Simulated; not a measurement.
# N4B2Li6, PBE: a self-consistent calculation at fixed positions

Program: an electronic-structure code (development build), plane waves with its own PAW datasets. The cell is disordered. It was generated, and needn't be a real material.

## Input

Lengths are in Å, energies in eV and positions fractional. Keys for the starting density, mixing and convergence are left out.

```yaml
crystal:
  lattice:
    - [5.655265, -0.332717, 0.470316]
    - [-0.178335, 5.294511, 0.972014]
    - [-0.89722, -0.167654, 4.135692]
  atoms:
    - { symbol: "N", position: [0.539026, 0.204114, 0.376016] }
    - { symbol: "N", position: [0.771465, 0.06181, 0.006629] }
    - { symbol: "N", position: [0.747859, 0.634176, 0.285251] }
    - { symbol: "N", position: [0.417735, 0.52993, 0.169956] }
    - { symbol: B, position: [0.61097, 0.833117, 0.68768] }
    - { symbol: B, position: [0.825019, 0.052114, 0.447061] }
    - { symbol: Li, position: [0.987883, 0.789309, 0.893994] }
    - { symbol: Li, position: [0.162366, 0.232033, 0.296026] }
    - { symbol: Li, position: [0.531562, 0.421568, 0.75387] }
    - { symbol: Li, position: [0.963079, 0.356733, 0.73714] }
    - { symbol: Li, position: [0.398569, 0.983312, 0.008879] }
    - { symbol: Li, position: [0.209301, 0.704788, 0.448867] }
kpoints:
  mp_grid: { grid: [3, 4, 4], shift: [0.5, 0.0, 0.0] }
magnetization:
  spin_polarized: false
scf:
  occupations: { method: fermi_dirac }
  lower_state_search: "off"
hamiltonian:
  pseudopotentials: { kind: paw }
  xc: pbe
basis:
  ecutwfc: 420
```

## Result

- Free energy: -3065.1667 eV per cell, -255.4306 eV per atom (its zero depends on the PAW datasets)
- Energy extrapolated to zero smearing: -3065.0680 eV per cell
- Valence electrons: 44
- k-points at the start of the run: 26
- Spin: not polarised

Electrons near each atom are the smooth valence density's integral over a sphere (radii in Å: N 1.02, B 1.15, Li 1.40). The spheres may overlap, only waves up to 11 Å⁻¹ are summed, and the values aren't ionic charges.

| Atom | Electrons |
|---|---|
| N 1 | 4.53 |
| N 2 | 4.58 |
| N 3 | 4.32 |
| N 4 | 4.45 |
| B 5 | 2.40 |
| B 6 | 2.65 |
| Li 7 | 3.01 |
| Li 8 | 3.04 |
| Li 9 | 3.09 |
| Li 10 | 2.89 |
| Li 11 | 3.04 |
| Li 12 | 2.84 |

Long-wave Fourier components of the smooth valence density, as its integral over the cell times exp(-iG·r), in electrons:

| h k l | d, Å | Re | Im |
|---|---|---|---|
| 1 0 0 | 5.628 | -6.16 | 6.78 |
| 0 1 0 | 5.321 | 0.42 | -1.12 |
| 0 0 1 | 4.161 | 0.69 | -6.49 |
| 1 -1 0 | 3.984 | 2.26 | 2.01 |
| 1 1 0 | 3.759 | 2.44 | 5.60 |
| 1 0 -1 | 3.553 | 1.29 | -3.14 |
| 0 1 1 | 3.519 | 1.85 | 3.58 |
| 1 -1 -1 | 3.189 | 2.18 | 6.45 |
| 1 0 1 | 3.172 | -0.90 | 4.90 |
| 0 1 -1 | 3.081 | 3.13 | -0.55 |
| 2 0 0 | 2.814 | 1.15 | 1.89 |
| 1 1 1 | 2.814 | 2.26 | 1.61 |
| 1 1 -1 | 2.766 | 0.21 | -0.03 |
| 0 2 0 | 2.660 | -0.10 | -4.65 |

This state isn't known to be the ground state.
